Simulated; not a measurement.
# Gd2Se4, PBE0: a self-consistent calculation at fixed positions

Program: an electronic-structure code (development build), plane waves with its own PAW datasets. The cell is a known structure type with other elements put in, then strained and with its atoms displaced. It was generated, and needn't be a real material.

## Input

Lengths are in Å, energies in eV and positions fractional. Keys for the starting density, mixing and convergence are left out.

```yaml
crystal:
  lattice:
    - [-0.069219, 4.126903, 4.106815]
    - [3.974856, -0.06557, 4.103166]
    - [3.920002, 4.0684, -0.010716]
  atoms:
    - { symbol: Gd, position: [0.995287, 0.007845, 0.999178], spin: 7.0 }
    - { symbol: Gd, position: [0.241196, 0.252333, 0.237687], spin: 7.0 }
    - { symbol: Se, position: [0.634366, 0.62107, 0.629516], spin: 0.0 }
    - { symbol: Se, position: [0.099824, 0.637881, 0.635149], spin: 0.0 }
    - { symbol: Se, position: [0.615557, 0.63979, 0.118257], spin: 0.0 }
    - { symbol: Se, position: [0.635152, 0.121684, 0.62366], spin: 0.0 }
kpoints:
  mp_grid: { grid: [2, 2, 2], shift: [0, 0, 0] }
magnetization:
  spin_polarized: true
scf:
  occupations: { method: fermi_dirac }
hamiltonian:
  pseudopotentials: { kind: paw }
  xc: pbe0
basis:
  ecutwfc: 420
```

## Result

The hybrid ran on the mesh above. Its free energy and density were then corrected to a 4×4×4 mesh, by adding the change that a PBE run showed between the two meshes.

- Free energy: -40549.5792 eV per cell, -6758.2632 eV per atom (its zero depends on the PAW datasets)
- Valence electrons: 100
- k-points at the start of the run: 8
- Spin: collinear
- Total spin moment of the cell: about 15.6 μB

Electrons near each atom are the smooth valence density's integral over a sphere (radii in Å: Gd 1.40, Se 1.40). The spheres may overlap, only waves up to 11 Å⁻¹ are summed, and the values aren't ionic charges. The spin moments are the program's own, from other spheres that don't overlap.

| Atom | Electrons | Spin moment, μB |
|---|---|---|
| Gd 1 | 15.57 | 7.41 |
| Gd 2 | 15.56 | 7.42 |
| Se 3 | 14.96 | -0.11 |
| Se 4 | 14.98 | -0.11 |
| Se 5 | 14.98 | -0.10 |
| Se 6 | 14.97 | -0.08 |

Long-wave Fourier components of the smooth valence density, as its integral over the cell times exp(-iG·r), in electrons:

| h k l | d, Å | Re | Im |
|---|---|---|---|
| 1 0 0 | 4.754 | -2.43 | 7.82 |
| 0 1 0 | 4.748 | -3.76 | 6.07 |
| 0 0 1 | 4.662 | -2.96 | 6.51 |
| 1 1 1 | 4.646 | -6.46 | -6.04 |
| 1 0 1 | 4.129 | -4.21 | -1.29 |
| 1 1 0 | 4.110 | -1.26 | -0.78 |
| 0 1 1 | 3.981 | -1.55 | -1.22 |
| 0 1 -1 | 2.916 | 20.0 | 0.23 |
| 1 -1 0 | 2.911 | 20.1 | 0.62 |
| 2 1 1 | 2.910 | 19.9 | 1.07 |
| 1 0 -1 | 2.865 | 19.9 | -3.57 |
| 1 2 1 | 2.854 | 19.4 | -0.65 |
| 1 1 2 | 2.823 | 19.1 | 1.45 |
| 1 -1 1 | 2.502 | 25.9 | -18.4 |

This state isn't known to be the ground state.
